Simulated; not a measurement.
# Br2Ti, HSE06: a self-consistent calculation at fixed positions

Program: an electronic-structure code (development build), plane waves with its own PAW datasets. The cell is strained, with displaced atoms. It was generated, and needn't be a real material.

## Input

Lengths are in Å, energies in eV and positions fractional. Keys for the starting density, mixing and convergence are left out.

```yaml
crystal:
  lattice:
    - [3.749849, 0.000611, 0.001506]
    - [-1.874395, 3.246601, -0.001452]
    - [0.002694, -0.001444, 6.704002]
  atoms:
    - { symbol: Br, position: [0.347865, 0.678619, 0.247686] }
    - { symbol: Br, position: [0.670548, 0.335643, 0.74961] }
    - { symbol: Ti, position: [0.974635, 0.99475, 0.000357], spin: 1.0 }
kpoints:
  mp_grid: { grid: [6, 6, 3], shift: [0, 0, 0] }
magnetization:
  spin_polarized: true
scf:
  occupations: { method: fermi_dirac }
hamiltonian:
  pseudopotentials: { kind: paw }
  xc: hse06
basis:
  ecutwfc: 420
```

## Result

- Free energy: -8073.2340 eV per cell, -2691.0780 eV per atom (its zero depends on the PAW datasets)
- Energy extrapolated to zero smearing: -8073.2340 eV per cell
- Valence electrons: 26
- k-points at the start of the run: 56
- Spin: collinear
- Total spin moment of the cell: about 2.0 μB

Electrons near each atom are the smooth valence density's integral over a sphere (radii in Å: Br 1.40, Ti 1.40). The spheres may overlap, only waves up to 11 Å⁻¹ are summed, and the values aren't ionic charges. The spin moments are the program's own, from other spheres that don't overlap.

| Atom | Electrons | Spin moment, μB |
|---|---|---|
| Br 1 | 6.16 | 0.00 |
| Br 2 | 6.15 | 0.00 |
| Ti 3 | 10.64 | 1.59 |

Long-wave Fourier components of the smooth valence density, as its integral over the cell times exp(-iG·r), in electrons:

| h k l | d, Å | Re | Im |
|---|---|---|---|
| 0 0 1 | 6.704 | 10.6 | -0.02 |
| 0 0 2 | 3.352 | 1.05 | -0.15 |
| 1 0 0 | 3.248 | 4.13 | 1.43 |
| 0 1 0 | 3.247 | 4.59 | 0.40 |
| 1 -1 0 | 3.247 | 4.37 | 1.02 |
| 1 0 1 | 2.923 | 2.42 | 1.39 |
| 1 -1 1 | 2.923 | 11.8 | 0.87 |
| 0 1 -1 | 2.923 | 2.33 | 0.52 |
| 1 0 -1 | 2.922 | 11.6 | 0.86 |
| 0 1 1 | 2.922 | 11.9 | 0.05 |
| 1 -1 -1 | 2.921 | 2.34 | 1.04 |
| 1 -1 2 | 2.333 | 7.46 | 0.72 |
| 1 0 2 | 2.333 | 7.37 | 0.88 |
| 0 1 -2 | 2.333 | 7.25 | 0.15 |

This state isn't known to be the ground state.
